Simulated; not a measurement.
# Zn2CaSb2, r2SCAN: a self-consistent calculation at fixed positions

Program: an electronic-structure code (development build), plane waves with its own PAW datasets. The cell is strained, with displaced atoms. It was generated, and needn't be a real material.

## Input

Lengths are in Å, energies in eV and positions fractional. Keys for the starting density, mixing and convergence are left out.

```yaml
crystal:
  lattice:
    - [4.383428, 0.108933, 0.103033]
    - [-2.097376, 3.760384, -0.098132]
    - [0.173168, -0.090466, 7.213921]
  atoms:
    - { symbol: Zn, position: [0.328258, 0.647852, 0.628039] }
    - { symbol: Zn, position: [0.656999, 0.337577, 0.365129] }
    - { symbol: Ca, position: [0.997422, 0.9991, 0.988195] }
    - { symbol: Sb, position: [0.339492, 0.652478, 0.255474] }
    - { symbol: Sb, position: [0.676393, 0.341746, 0.738178] }
kpoints:
  mp_grid: { grid: [5, 5, 3], shift: [0.0, 0.0, 0.5] }
magnetization:
  spin_polarized: false
scf:
  occupations: { method: fermi_dirac }
  lower_state_search: "off"
hamiltonian:
  pseudopotentials: { kind: paw }
  xc: r2scan
basis:
  ecutwfc: 500
```

## Result

- Free energy: -21473.8413 eV per cell, -4294.7683 eV per atom (its zero depends on the PAW datasets)
- Energy extrapolated to zero smearing: -21473.8345 eV per cell
- Valence electrons: 64
- k-points at the start of the run: 38
- Spin: not polarised

Electrons near each atom are the smooth valence density's integral over a sphere (radii in Å: Zn 1.40, Ca 1.40, Sb 1.40). The spheres may overlap, only waves up to 11 Å⁻¹ are summed, and the values aren't ionic charges.

| Atom | Electrons |
|---|---|
| Zn 1 | 11.29 |
| Zn 2 | 11.30 |
| Ca 3 | 8.43 |
| Sb 4 | 13.35 |
| Sb 5 | 13.38 |

Long-wave Fourier components of the smooth valence density, as its integral over the cell times exp(-iG·r), in electrons:

| h k l | d, Å | Re | Im |
|---|---|---|---|
| 0 0 1 | 7.206 | -7.84 | 0.28 |
| 1 0 0 | 3.880 | -13.6 | 0.20 |
| 0 1 0 | 3.810 | -15.9 | -0.67 |
| 1 -1 0 | 3.715 | -10.7 | 0.71 |
| 0 0 2 | 3.603 | -15.5 | 0.08 |
| 1 0 1 | 3.459 | 6.99 | 2.28 |
| 0 1 -1 | 3.406 | 8.15 | 0.03 |
| 1 -1 1 | 3.377 | 17.2 | -0.50 |
| 1 0 -1 | 3.375 | 18.5 | -1.70 |
| 0 1 1 | 3.332 | 18.5 | 0.83 |
| 1 -1 -1 | 3.231 | 6.16 | 0.73 |
| 1 0 2 | 2.680 | 1.56 | -0.42 |
| 1 -1 2 | 2.659 | 25.3 | 1.29 |
| 0 1 -2 | 2.653 | 3.06 | -0.98 |

This state isn't known to be the ground state.
